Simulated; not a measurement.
# Eu2As6, a composed functional: a self-consistent calculation at fixed positions

Program: an electronic-structure code (development build), plane waves with its own PAW datasets. The cell is a known structure type with other elements put in, at an estimated volume. It was generated, and needn't be a real material.

## Input

Lengths are in Å, energies in eV and positions fractional. Keys for the starting density, mixing and convergence are left out.

```yaml
crystal:
  lattice:
    - [6.0813, 0.0, 0.0]
    - [1.496432, 5.870729, 0.0]
    - [1.032865, 1.878586, 5.743037]
  atoms:
    - { symbol: Eu, position: [0.301, 0.378, 0.369] }
    - { symbol: Eu, position: [0.699, 0.622, 0.631] }
    - { symbol: As, position: [0.003, 0.2, 0.996] }
    - { symbol: As, position: [0.997, 0.8, 0.004] }
    - { symbol: As, position: [0.138, 0.814, 0.583] }
    - { symbol: As, position: [0.862, 0.186, 0.417] }
    - { symbol: As, position: [0.407, 0.206, 0.909] }
    - { symbol: As, position: [0.593, 0.794, 0.091] }
kpoints:
  mp_grid: { grid: [3, 3, 3], shift: [0.5, 0.5, 0.0] }
magnetization:
  spin_polarized: false
scf:
  occupations: { method: methfessel_paxton, width: 0.1211 }
  lower_state_search: "off"
hamiltonian:
  pseudopotentials: { kind: paw }
  xc:
    exchange: { pbe: { weight: 1.0, kappa: 1.005, mu: 0.1135 } }
    correlation: lyp
basis:
  ecutwfc: 420
```

## Result

- Free energy: -46069.6958 eV per cell, -5758.7120 eV per atom (its zero depends on the PAW datasets)
- Energy extrapolated to zero smearing: -46069.6992 eV per cell
- Valence electrons: 124
- k-points at the start of the run: 14
- Spin: not polarised

Electrons near each atom are the smooth valence density's integral over a sphere (radii in Å: Eu 1.40, As 1.40). The spheres may overlap, only waves up to 11 Å⁻¹ are summed, and the values aren't ionic charges.

| Atom | Electrons |
|---|---|
| Eu 1 | 14.70 |
| Eu 2 | 14.70 |
| As 3 | 14.10 |
| As 4 | 14.10 |
| As 5 | 14.04 |
| As 6 | 14.04 |
| As 7 | 14.10 |
| As 8 | 14.10 |

Long-wave Fourier components of the smooth valence density, as its integral over the cell times exp(-iG·r), in electrons:

| h k l | d, Å | Re | Im |
|---|---|---|---|
| 1 0 0 | 5.867 | 12.7 | 0.00 |
| 0 0 1 | 5.743 | 6.60 | 0.00 |
| 0 1 0 | 5.580 | 5.43 | 0.00 |
| 0 1 1 | 4.821 | 6.69 | 0.00 |
| 1 1 0 | 4.534 | 1.02 | 0.00 |
| 1 0 1 | 4.310 | -1.98 | 0.00 |
| 1 1 1 | 4.301 | -16.4 | 0.00 |
| 1 0 -1 | 3.926 | -0.76 | 0.00 |
| 1 -1 0 | 3.684 | 23.9 | 0.00 |
| 0 1 -1 | 3.495 | 24.0 | 0.00 |
| 1 -1 -1 | 3.331 | -19.1 | 0.00 |
| 1 1 -1 | 3.102 | -21.7 | 0.00 |
| 0 1 2 | 2.954 | 60.5 | 0.00 |
| 2 0 0 | 2.934 | 9.23 | 0.00 |

This state isn't known to be the ground state.
